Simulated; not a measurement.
# Ba4Cd4As6, PBE: a self-consistent calculation at fixed positions

Program: an electronic-structure code (development build), plane waves with its own PAW datasets. The cell is a crystal's, with a point defect. It was generated, and needn't be a real material.

## Input

Lengths are in Å, energies in eV and positions fractional. Keys for the starting density, mixing and convergence are left out.

```yaml
crystal:
  lattice:
    - [-0.062614, 4.562652, -0.020824]
    - [8.748203, -2.399662, -0.03231]
    - [-0.994621, 2.341855, -10.34171]
  atoms:
    - { symbol: Ba, position: [0.260101, 0.866089, 0.335777] }
    - { symbol: Ba, position: [0.749421, 0.152614, 0.672655] }
    - { symbol: Cd, position: [0.387305, 0.725889, 0.951208] }
    - { symbol: Ba, position: [0.615471, 0.268659, 0.041795] }
    - { symbol: Cd, position: [0.010424, 0.76771, 0.688277] }
    - { symbol: Cd, position: [0.942653, 0.219796, 0.307987] }
    - { symbol: Ba, position: [0.365131, 0.467498, 0.660225] }
    - { symbol: Cd, position: [0.584637, 0.536147, 0.349797] }
    - { symbol: As, position: [0.061884, 0.040894, 0.884087] }
    - { symbol: As, position: [0.919454, 0.960755, 0.10501] }
    - { symbol: As, position: [0.139321, 0.50646, 0.200142] }
    - { symbol: As, position: [0.843623, 0.484379, 0.797347] }
    - { symbol: As, position: [0.40968, 0.234342, 0.460491] }
    - { symbol: As, position: [0.614812, 0.7759, 0.539963] }
kpoints:
  mp_grid: { grid: [4, 2, 2], shift: [0.0, 0.5, 0.0] }
magnetization:
  spin_polarized: false
scf:
  occupations: { method: fermi_dirac }
  lower_state_search: "off"
hamiltonian:
  pseudopotentials: { kind: paw }
  xc: pbe
basis:
  ecutwfc: 420
```

## Result

- Free energy: -85958.8431 eV per cell, -6139.9174 eV per atom (its zero depends on the PAW datasets)
- Energy extrapolated to zero smearing: -85958.7827 eV per cell
- Valence electrons: 210
- k-points at the start of the run: 8
- Spin: not polarised

Electrons near each atom are the smooth valence density's integral over a sphere (radii in Å: Ba 1.40, Cd 1.40, As 1.40). The spheres may overlap, only waves up to 11 Å⁻¹ are summed, and the values aren't ionic charges.

| Atom | Electrons |
|---|---|
| Ba 1 | 7.37 |
| Ba 2 | 7.42 |
| Cd 3 | 18.48 |
| Ba 4 | 7.37 |
| Cd 5 | 18.70 |
| Cd 6 | 18.72 |
| Ba 7 | 7.71 |
| Cd 8 | 18.73 |
| As 9 | 13.99 |
| As 10 | 13.92 |
| As 11 | 13.98 |
| As 12 | 14.26 |
| As 13 | 14.15 |
| As 14 | 14.09 |

Long-wave Fourier components of the smooth valence density, as its integral over the cell times exp(-iG·r), in electrons:

| h k l | d, Å | Re | Im |
|---|---|---|---|
| 0 0 1 | 10.336 | -9.11 | -3.56 |
| 0 1 0 | 8.681 | -11.7 | 11.2 |
| 0 1 -1 | 6.955 | 39.4 | 1.32 |
| 0 1 1 | 6.377 | -13.3 | 14.1 |
| 0 0 2 | 5.168 | -14.2 | 16.6 |
| 0 1 -2 | 4.622 | 8.86 | 18.8 |
| 1 -1 1 | 4.370 | 11.4 | 6.33 |
| 0 2 0 | 4.340 | -12.5 | -7.92 |
| 1 -1 0 | 4.314 | 17.0 | 7.79 |
| 1 0 0 | 4.300 | 13.6 | 5.34 |
| 0 1 2 | 4.279 | 41.0 | 0.09 |
| 1 0 1 | 4.276 | 18.5 | -3.69 |
| 0 2 -1 | 4.133 | 30.2 | 10.7 |
| 0 2 1 | 3.882 | 23.9 | -12.5 |

This state isn't known to be the ground state.
